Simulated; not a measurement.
# Ge4Hf4, a composed functional: a self-consistent calculation at fixed positions

Program: an electronic-structure code (development build), plane waves with its own PAW datasets. The cell is a known structure type with other elements put in, at an estimated volume. It was generated, and needn't be a real material.

## Input

Lengths are in Å, energies in eV and positions fractional. Keys for the starting density, mixing and convergence are left out.

```yaml
crystal:
  lattice:
    - [5.234583, 0.0, 0.0]
    - [0.0, 5.234583, 0.0]
    - [0.0, 0.0, 5.234583]
  atoms:
    - { symbol: Ge, position: [0.845, 0.845, 0.845] }
    - { symbol: Ge, position: [0.655, 0.155, 0.345] }
    - { symbol: Ge, position: [0.345, 0.655, 0.155] }
    - { symbol: Ge, position: [0.155, 0.345, 0.655] }
    - { symbol: Hf, position: [0.155, 0.155, 0.155] }
    - { symbol: Hf, position: [0.345, 0.845, 0.655] }
    - { symbol: Hf, position: [0.655, 0.345, 0.845] }
    - { symbol: Hf, position: [0.845, 0.655, 0.345] }
kpoints:
  mp_grid: { grid: [4, 4, 4], shift: [0.5, 0.5, 0.5] }
magnetization:
  spin_polarized: false
scf:
  occupations: { method: fermi_dirac }
  lower_state_search: "off"
hamiltonian:
  pseudopotentials: { kind: paw }
  xc: { exchange: r2scan, correlation: pbesol }
basis:
  ecutwfc: 500
```

## Result

- Free energy: -80216.5826 eV per cell, -10027.0728 eV per atom (its zero depends on the PAW datasets)
- Energy extrapolated to zero smearing: -80216.4768 eV per cell
- Valence electrons: 160
- k-points at the start of the run: 4
- Spin: not polarised

Electrons near each atom are the smooth valence density's integral over a sphere (radii in Å: Ge 1.40, Hf 1.40). The spheres may overlap, only waves up to 11 Å⁻¹ are summed, and the values aren't ionic charges.

| Atom | Electrons |
|---|---|
| Ge 1 | 13.22 |
| Ge 2 | 13.22 |
| Ge 3 | 13.22 |
| Ge 4 | 13.22 |
| Hf 5 | 24.07 |
| Hf 6 | 24.07 |
| Hf 7 | 24.07 |
| Hf 8 | 24.07 |

Long-wave Fourier components of the smooth valence density, as the integral over the cell of the density times exp(-iG·r), in electrons:

| h k l | d, Å | Re | Im |
|---|---|---|---|
| 0 1 1 | 3.701 | 0.00 | -16.4 |
| 0 1 -1 | 3.701 | 0.00 | -16.4 |
| 1 0 1 | 3.701 | 0.00 | -16.4 |
| 1 0 -1 | 3.701 | 0.00 | 16.4 |
| 1 1 0 | 3.701 | 0.00 | -16.4 |
| 1 -1 0 | 3.701 | 0.00 | -16.4 |
| 1 1 1 | 3.022 | 19.3 | 17.3 |
| 1 1 -1 | 3.022 | 19.3 | -17.3 |
| 1 -1 1 | 3.022 | 19.3 | -17.3 |
| 1 -1 -1 | 3.022 | 19.3 | 17.3 |
| 0 0 2 | 2.617 | -36.3 | 0.00 |
| 0 2 0 | 2.617 | -36.3 | 0.00 |
| 2 0 0 | 2.617 | -36.3 | 0.00 |
| 0 1 2 | 2.341 | 0.00 | -12.5 |

This state isn't known to be the ground state.
